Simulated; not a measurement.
# ReF5Rb2, PBE: a self-consistent calculation at fixed positions

Program: an electronic-structure code (development build), plane waves with its own PAW datasets. The cell is a crystal's, with a point defect. It was generated, and needn't be a real material.

## Input

Lengths are in Å, energies in eV and positions fractional. Keys for the starting density, mixing and convergence are left out.

```yaml
crystal:
  lattice:
    - [2.972233, 5.124291, 0.006213]
    - [-3.006421, 5.144029, -0.001047]
    - [0.005716, 0.002348, 4.668855]
  atoms:
    - { symbol: Re, position: [0.003875, 0.998469, 0.994439] }
    - { symbol: F, position: [0.322863, 0.8418, 0.198561] }
    - { symbol: F, position: [0.836134, 0.328412, 0.217563] }
    - { symbol: F, position: [0.844566, 0.829775, 0.216088] }
    - { symbol: F, position: [0.133302, 0.715158, 0.759615] }
    - { symbol: F, position: [0.675388, 0.161697, 0.766363] }
    - { symbol: Rb, position: [0.339307, 0.331477, 0.289806] }
    - { symbol: Rb, position: [0.672148, 0.664212, 0.695861] }
kpoints:
  mp_grid: { grid: [4, 4, 4], shift: [0.0, 0.5, 0.5] }
magnetization:
  spin_polarized: false
scf:
  occupations: { method: fermi_dirac }
  lower_state_search: "off"
hamiltonian:
  pseudopotentials: { kind: paw }
  xc: pbe
basis:
  ecutwfc: 420
```

## Result

- Free energy: -21446.2248 eV per cell, -2680.7781 eV per atom (its zero depends on the PAW datasets)
- Energy extrapolated to zero smearing: -21446.0201 eV per cell
- Valence electrons: 68
- k-points at the start of the run: 32
- Spin: not polarised

Electrons near each atom are the smooth valence density's integral over a sphere (radii in Å: Re 1.40, F 0.96, Rb 1.40). The spheres may overlap, only waves up to 11 Å⁻¹ are summed, and the values aren't ionic charges.

| Atom | Electrons |
|---|---|
| Re 1 | 14.26 |
| F 2 | 6.75 |
| F 3 | 6.72 |
| F 4 | 6.72 |
| F 5 | 6.79 |
| F 6 | 6.72 |
| Rb 7 | 7.46 |
| Rb 8 | 7.47 |

Long-wave Fourier components of the smooth valence density, as its integral over the cell times exp(-iG·r), in electrons:

| h k l | d, Å | Re | Im |
|---|---|---|---|
| 0 1 0 | 5.182 | 10.8 | 6.24 |
| 1 0 0 | 5.152 | 10.7 | 6.19 |
| 1 1 0 | 5.134 | 16.0 | 5.40 |
| 0 0 1 | 4.669 | 13.3 | -5.60 |
| 0 1 -1 | 3.471 | 16.2 | 2.12 |
| 0 1 1 | 3.466 | 7.75 | 0.22 |
| 1 0 1 | 3.464 | 6.79 | -1.76 |
| 1 1 1 | 3.456 | 5.96 | 2.99 |
| 1 0 -1 | 3.455 | 15.3 | 1.76 |
| 1 1 -1 | 3.452 | 18.2 | -4.08 |
| 1 -1 0 | 2.989 | 0.75 | -3.79 |
| 1 2 0 | 2.979 | 11.3 | 1.68 |
| 2 1 0 | 2.962 | 10.8 | 0.38 |
| 0 2 0 | 2.591 | -10.7 | 6.41 |

This state isn't known to be the ground state.
